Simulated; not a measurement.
# B2Au, PBE: a self-consistent calculation at fixed positions

Program: an electronic-structure code (development build), plane waves with its own PAW datasets. The cell matches entry 1510576 of the Crystallography Open Database, at 1.038 times its volume per atom.

## Input

Lengths are in Å, energies in eV and positions fractional. Keys for the starting density, mixing and convergence are left out.

```yaml
crystal:
  lattice:
    - [3.179495, 0.0, 0.0]
    - [-1.589748, 2.753524, 0.0]
    - [0.0, 0.0, 3.564275]
  atoms:
    - { symbol: B, position: [0.3333, 0.6667, 0.5] }
    - { symbol: B, position: [0.6666, 0.3333, 0.5] }
    - { symbol: Au, position: [0.0, 0.0, 0.0] }
kpoints:
  mp_grid: { grid: [6, 6, 5], shift: [0.0, 0.0, 0.0] }
magnetization:
  spin_polarized: false
scf:
  occupations: { method: fermi_dirac }
  lower_state_search: "off"
hamiltonian:
  pseudopotentials: { kind: paw }
  xc: pbe
basis:
  ecutwfc: 420
```

## Result

- Free energy: -13458.7315 eV per cell, -4486.2438 eV per atom (its zero depends on the PAW datasets)
- Energy extrapolated to zero smearing: -13458.7126 eV per cell
- Valence electrons: 25
- k-points at the start of the run: 39
- Spin: not polarised

Electrons near each atom are the smooth valence density's integral over a sphere (radii in Å: B 1.15, Au 1.40). The spheres may overlap, only waves up to 11 Å⁻¹ are summed, and the values aren't ionic charges.

| Atom | Electrons |
|---|---|
| B 1 | 3.01 |
| B 2 | 3.01 |
| Au 3 | 17.92 |

Long-wave Fourier components of the smooth valence density, as its integral over the cell times exp(-iG·r), in electrons:

| h k l | d, Å | Re | Im |
|---|---|---|---|
| 0 0 1 | 3.564 | 9.80 | 0.00 |
| 0 1 0 | 2.753 | 9.63 | 0.00 |
| 1 0 0 | 2.753 | 9.62 | 0.00 |
| 1 -1 0 | 2.753 | 9.62 | 0.00 |
| 0 1 1 | 2.179 | 8.78 | 0.00 |
| 0 1 -1 | 2.179 | 8.78 | 0.00 |
| 1 0 1 | 2.179 | 8.78 | 0.00 |
| 1 0 -1 | 2.179 | 8.78 | 0.00 |
| 1 -1 1 | 2.179 | 8.78 | 0.00 |
| 1 -1 -1 | 2.179 | 8.78 | 0.00 |
| 0 0 2 | 1.782 | 6.53 | 0.00 |
| 1 1 0 | 1.590 | 4.44 | 0.00 |
| 1 -2 0 | 1.590 | 4.44 | 0.00 |
| 2 -1 0 | 1.590 | 4.44 | 0.00 |

This state isn't known to be the ground state.
